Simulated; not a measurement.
# Lu6Sb2Tl, PBE: a self-consistent calculation at fixed positions

Program: an electronic-structure code (development build), plane waves with its own PAW datasets. The cell is a known structure type with other elements put in, then strained and with its atoms displaced. It was generated, and needn't be a real material.

## Input

Lengths are in Å, energies in eV and positions fractional. Keys for the starting density, mixing and convergence are left out.

```yaml
crystal:
  lattice:
    - [8.203356, 0.071401, 0.174921]
    - [-4.039843, 7.264498, -0.155558]
    - [0.090102, -0.040504, 4.326186]
  atoms:
    - { symbol: Lu, position: [0.606832, 0.027291, 0.500174] }
    - { symbol: Lu, position: [0.403718, 0.340623, 0.46839] }
    - { symbol: Lu, position: [0.006855, 0.613325, 0.55374] }
    - { symbol: Sb, position: [0.348396, 0.634319, 0.002794] }
    - { symbol: Sb, position: [0.633728, 0.308759, 0.990654] }
    - { symbol: Lu, position: [0.294196, 0.032076, 0.062224] }
    - { symbol: Lu, position: [0.748664, 0.731917, 0.047281] }
    - { symbol: Lu, position: [0.937181, 0.204546, 0.996743] }
    - { symbol: Tl, position: [0.972559, 0.948073, 0.472783] }
kpoints:
  mp_grid: { grid: [3, 3, 4], shift: [0.0, 0.5, 0.5] }
magnetization:
  spin_polarized: false
scf:
  occupations: { method: fermi_dirac, width: 0.091 }
  lower_state_search: "off"
hamiltonian:
  pseudopotentials: { kind: paw }
  xc: pbe
basis:
  ecutwfc: 420
```

## Result

- Free energy: -112808.9553 eV per cell, -12534.3284 eV per atom (its zero depends on the PAW datasets)
- Energy extrapolated to zero smearing: -112808.8395 eV per cell
- Valence electrons: 193
- k-points at the start of the run: 18
- Spin: not polarised

Electrons near each atom are the smooth valence density's integral over a sphere (radii in Å: Lu 1.40, Sb 1.40, Tl 1.40). The spheres may overlap, only waves up to 11 Å⁻¹ are summed, and the values aren't ionic charges.

| Atom | Electrons |
|---|---|
| Lu 1 | 22.84 |
| Lu 2 | 22.88 |
| Lu 3 | 22.70 |
| Sb 4 | 13.08 |
| Sb 5 | 13.42 |
| Lu 6 | 23.03 |
| Lu 7 | 22.93 |
| Lu 8 | 22.82 |
| Tl 9 | 11.63 |

Long-wave Fourier components of the smooth valence density, as its integral over the cell times exp(-iG·r), in electrons:

| h k l | d, Å | Re | Im |
|---|---|---|---|
| 0 1 0 | 7.298 | 16.5 | -11.0 |
| 1 0 0 | 7.202 | -4.73 | 11.0 |
| 1 -1 0 | 7.093 | 3.90 | -15.2 |
| 0 0 1 | 4.323 | 12.6 | -11.7 |
| 1 1 0 | 4.217 | -15.6 | 22.6 |
| 1 -2 0 | 4.152 | -11.1 | -0.97 |
| 2 -1 0 | 4.098 | -24.3 | 8.90 |
| 1 -1 1 | 3.769 | 7.82 | -4.35 |
| 1 0 1 | 3.752 | -0.05 | 16.1 |
| 0 1 -1 | 3.751 | 8.65 | 9.71 |
| 0 1 1 | 3.688 | 5.31 | -11.5 |
| 1 0 -1 | 3.662 | 7.67 | -4.04 |
| 0 2 0 | 3.649 | -6.54 | -28.2 |
| 1 -1 -1 | 3.618 | 18.4 | 25.8 |

This state isn't known to be the ground state.
